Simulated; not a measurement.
# H10La5, PBE: a self-consistent calculation at fixed positions

Program: an electronic-structure code (development build), plane waves with its own PAW datasets. The cell is a slab in vacuum. It was generated, and needn't be a real material.

## Input

Lengths are in Å, energies in eV and positions fractional. Keys for the starting density, mixing and convergence are left out.

```yaml
crystal:
  lattice:
    - [3.955098, 0.0, 0.0]
    - [-2.040699, 3.524404, 0.0]
    - [0.0, 0.0, 24.50727]
  atoms:
    - { symbol: H, position: [0.586745, 0.587768, 0.091049] }
    - { symbol: H, position: [0.281449, 0.861434, 0.225111] }
    - { symbol: H, position: [0.004235, 0.263098, 0.355439] }
    - { symbol: H, position: [0.640276, 0.652742, 0.496494] }
    - { symbol: H, position: [0.365063, 0.02296, 0.623182] }
    - { symbol: H, position: [0.237486, 0.82411, 0.029895] }
    - { symbol: H, position: [0.961966, 0.21623, 0.158272] }
    - { symbol: H, position: [0.580089, 0.577292, 0.311981] }
    - { symbol: H, position: [0.342843, 0.908647, 0.420542] }
    - { symbol: H, position: [0.020366, 0.33128, 0.550099] }
    - { symbol: La, position: [0.827109, 0.162111, 0.062845] }
    - { symbol: La, position: [0.572214, 0.54169, 0.19513] }
    - { symbol: La, position: [0.228132, 0.80647, 0.336243] }
    - { symbol: La, position: [0.989645, 0.206533, 0.464997] }
    - { symbol: La, position: [0.717871, 0.558224, 0.597711] }
kpoints:
  mp_grid: { grid: [5, 5, 1], shift: [0.0, 0.0, 0.0] }
magnetization:
  spin_polarized: false
scf:
  occupations: { method: fermi_dirac }
  lower_state_search: "off"
hamiltonian:
  pseudopotentials: { kind: paw }
  xc: pbe
basis:
  ecutwfc: 420
```

## Result

- Free energy: -31414.8149 eV per cell, -2094.3210 eV per atom (its zero depends on the PAW datasets)
- Energy extrapolated to zero smearing: -31414.7140 eV per cell
- Valence electrons: 65
- k-points at the start of the run: 13
- Spin: not polarised

Electrons near each atom are the smooth valence density's integral over a sphere (radii in Å: H 0.66, La 1.40). The spheres may overlap, only waves up to 11 Å⁻¹ are summed, and the values aren't ionic charges.

| Atom | Electrons |
|---|---|
| H 1 | 0.68 |
| H 2 | 0.66 |
| H 3 | 0.71 |
| H 4 | 0.68 |
| H 5 | 0.70 |
| H 6 | 0.66 |
| H 7 | 0.67 |
| H 8 | 0.68 |
| H 9 | 0.69 |
| H 10 | 0.69 |
| La 11 | 8.20 |
| La 12 | 8.16 |
| La 13 | 8.30 |
| La 14 | 8.22 |
| La 15 | 8.23 |

Long-wave Fourier components of the smooth valence density, as its integral over the cell times exp(-iG·r), in electrons:

| h k l | d, Å | Re | Im |
|---|---|---|---|
| 0 0 1 | 24.507 | -13.4 | -23.5 |
| 0 0 2 | 12.254 | 8.63 | -11.5 |
| 0 0 3 | 8.169 | -0.02 | -1.46 |
| 0 0 4 | 6.127 | -5.13 | -7.58 |
| 0 0 5 | 4.902 | 5.47 | -4.58 |
| 0 0 6 | 4.085 | 1.47 | -1.98 |
| 0 1 0 | 3.524 | -3.44 | -0.29 |
| 0 0 7 | 3.501 | -10.2 | -20.3 |
| 0 1 1 | 3.489 | 4.42 | -2.07 |
| 0 1 -1 | 3.489 | 0.12 | -1.39 |
| 1 -1 0 | 3.475 | 0.96 | 2.20 |
| 1 -1 1 | 3.441 | 1.59 | 3.90 |
| 1 -1 -1 | 3.441 | -4.69 | 1.80 |
| 1 0 0 | 3.423 | 1.80 | 5.00 |

This state isn't known to be the ground state.
